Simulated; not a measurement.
# TlTaS2, a composed functional: a self-consistent calculation at fixed positions

Program: an electronic-structure code (development build), plane waves with its own PAW datasets. The system is an isolated atom, molecule or cluster in a periodic box.

## Input

Lengths are in Å, energies in eV and positions fractional. Keys for the starting density, mixing and convergence are left out.

```yaml
crystal:
  lattice:
    - [13.076905, 0.0, 0.0]
    - [0.0, 12.753149, 0.0]
    - [0.0, 0.0, 12.02927]
  atoms:
    - { symbol: Tl, position: [0.48780045, 0.630958066, 0.602493909], spin: 0.5 }
    - { symbol: Ta, position: [0.444627356, 0.369041934, 0.453106766], spin: 0.5 }
    - { symbol: S, position: [0.376020361, 0.512382313, 0.397506091], spin: 0.5 }
    - { symbol: S, position: [0.623979639, 0.385667349, 0.455127418], spin: 0.5 }
kpoints:
  mp_grid: { grid: [1, 1, 1], shift: [0.0, 0.0, 0.0] }
magnetization:
  spin_polarized: true
scf:
  occupations: { method: fermi_dirac, width: 0.0403 }
hamiltonian:
  pseudopotentials: { kind: paw }
  xc: { exchange: r2scan, correlation: pbesol }
basis:
  ecutwfc: 500
```

## Result

- Free energy: -23243.6495 eV per cell, -5810.9124 eV per atom (its zero depends on the PAW datasets)
- Energy extrapolated to zero smearing: -23243.6495 eV per cell
- Valence electrons: 38
- k-points at the start of the run: 1
- Spin: collinear
- Total spin moment of the cell: about 0.0 μB

Electrons near each atom are the smooth valence density's integral over a sphere (radii in Å: Tl 1.40, Ta 1.40, S 1.32). The spheres may overlap, only waves up to 11 Å⁻¹ are summed, and the values aren't ionic charges. The spin moments are the program's own, from other spheres that don't overlap.

| Atom | Electrons | Spin moment, μB |
|---|---|---|
| Tl 1 | 11.07 | -0.01 |
| Ta 2 | 11.14 | 0.00 |
| S 3 | 5.47 | 0.02 |
| S 4 | 5.24 | 0.03 |

Long-wave Fourier components of the smooth valence density, as its integral over the cell times exp(-iG·r), in electrons:

| h k l | d, Å | Re | Im |
|---|---|---|---|
| 1 0 0 | 13.077 | -32.2 | -5.00 |
| 0 1 0 | 12.753 | -27.2 | -3.69 |
| 0 0 1 | 12.029 | -31.7 | -1.59 |
| 1 1 0 | 9.130 | 23.4 | 6.29 |
| 1 -1 0 | 9.130 | 21.8 | 2.30 |
| 1 0 1 | 8.853 | 25.0 | 3.59 |
| 1 0 -1 | 8.853 | 28.8 | 3.95 |
| 0 1 1 | 8.751 | 14.3 | 6.79 |
| 0 1 -1 | 8.751 | 30.9 | 2.44 |
| 1 1 1 | 7.273 | -9.94 | -6.61 |
| 1 1 -1 | 7.273 | -28.9 | -5.90 |
| 1 -1 1 | 7.273 | -24.1 | -1.13 |
| 1 -1 -1 | 7.273 | -12.5 | 0.74 |
| 2 0 0 | 6.538 | 19.2 | 8.45 |

This state isn't known to be the ground state.
